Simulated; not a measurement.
# YKS2, a composed functional: a self-consistent calculation at fixed positions

Program: an electronic-structure code (development build), plane waves with its own PAW datasets. The cell matches entry 2105803 of the Crystallography Open Database, at 1.049 times its volume per atom.

## Input

Lengths are in Å, energies in eV and positions fractional. Keys for the starting density, mixing and convergence are left out.

```yaml
crystal:
  lattice:
    - [4.086283, 0.0, 0.0]
    - [-2.043142, 3.538827, 0.0]
    - [0.0, -2.359215, 7.411997]
  atoms:
    - { symbol: "Y", position: [0.5, 0.0, 0.5] }
    - { symbol: K, position: [0.0, 0.0, 0.0] }
    - { symbol: S, position: [0.23444, 0.46888, 0.70332] }
    - { symbol: S, position: [0.76556, 0.53112, 0.29668] }
kpoints:
  mp_grid: { grid: [3, 3, 1], shift: [0, 0, 0] }
magnetization:
  spin_polarized: false
scf:
  occupations: { method: fermi_dirac }
hamiltonian:
  pseudopotentials: { kind: paw }
  xc:
    exchange: pbe
    correlation: pbe
    exx: { coeff: 0.164, omega: 0.133 }
basis:
  ecutwfc: 420
```

## Result

The hybrid ran on the mesh above. Its free energy and density were then corrected to a 5×5×3 mesh, by adding the change that a PBE run showed between the two meshes.

- Free energy: -7201.4839 eV per cell, -1800.3710 eV per atom (its zero depends on the PAW datasets)
- Valence electrons: 32
- k-points at the start of the run: 4
- Spin: not polarised

Electrons near each atom are the smooth valence density's integral over a sphere (radii in Å: Y 1.40, K 1.40, S 1.32). The spheres may overlap, only waves up to 11 Å⁻¹ are summed, and the values aren't ionic charges.

| Atom | Electrons |
|---|---|
| Y 1 | 8.73 |
| K 2 | 7.84 |
| S 3 | 5.38 |
| S 4 | 5.38 |

Long-wave Fourier components of the smooth valence density, as its integral over the cell times exp(-iG·r), in electrons:

| h k l | d, Å | Re | Im |
|---|---|---|---|
| 0 0 1 | 7.412 | -4.56 | 0.00 |
| 0 0 2 | 3.706 | 6.23 | 0.00 |
| 1 -1 0 | 3.495 | 0.37 | 0.00 |
| 0 1 -1 | 3.495 | 0.37 | 0.00 |
| 1 0 0 | 3.495 | 0.37 | 0.00 |
| 0 1 0 | 3.372 | 5.07 | 0.00 |
| 1 0 -1 | 3.372 | 5.06 | 0.00 |
| 1 -1 1 | 3.372 | 5.06 | 0.00 |
| 0 1 -2 | 2.985 | 15.2 | 0.00 |
| 1 -1 -1 | 2.985 | 15.2 | 0.00 |
| 1 0 1 | 2.985 | 15.2 | 0.00 |
| 0 1 1 | 2.769 | 2.11 | 0.00 |
| 1 0 -2 | 2.769 | 2.11 | 0.00 |
| 1 -1 2 | 2.769 | 2.11 | 0.00 |

This state isn't known to be the ground state.
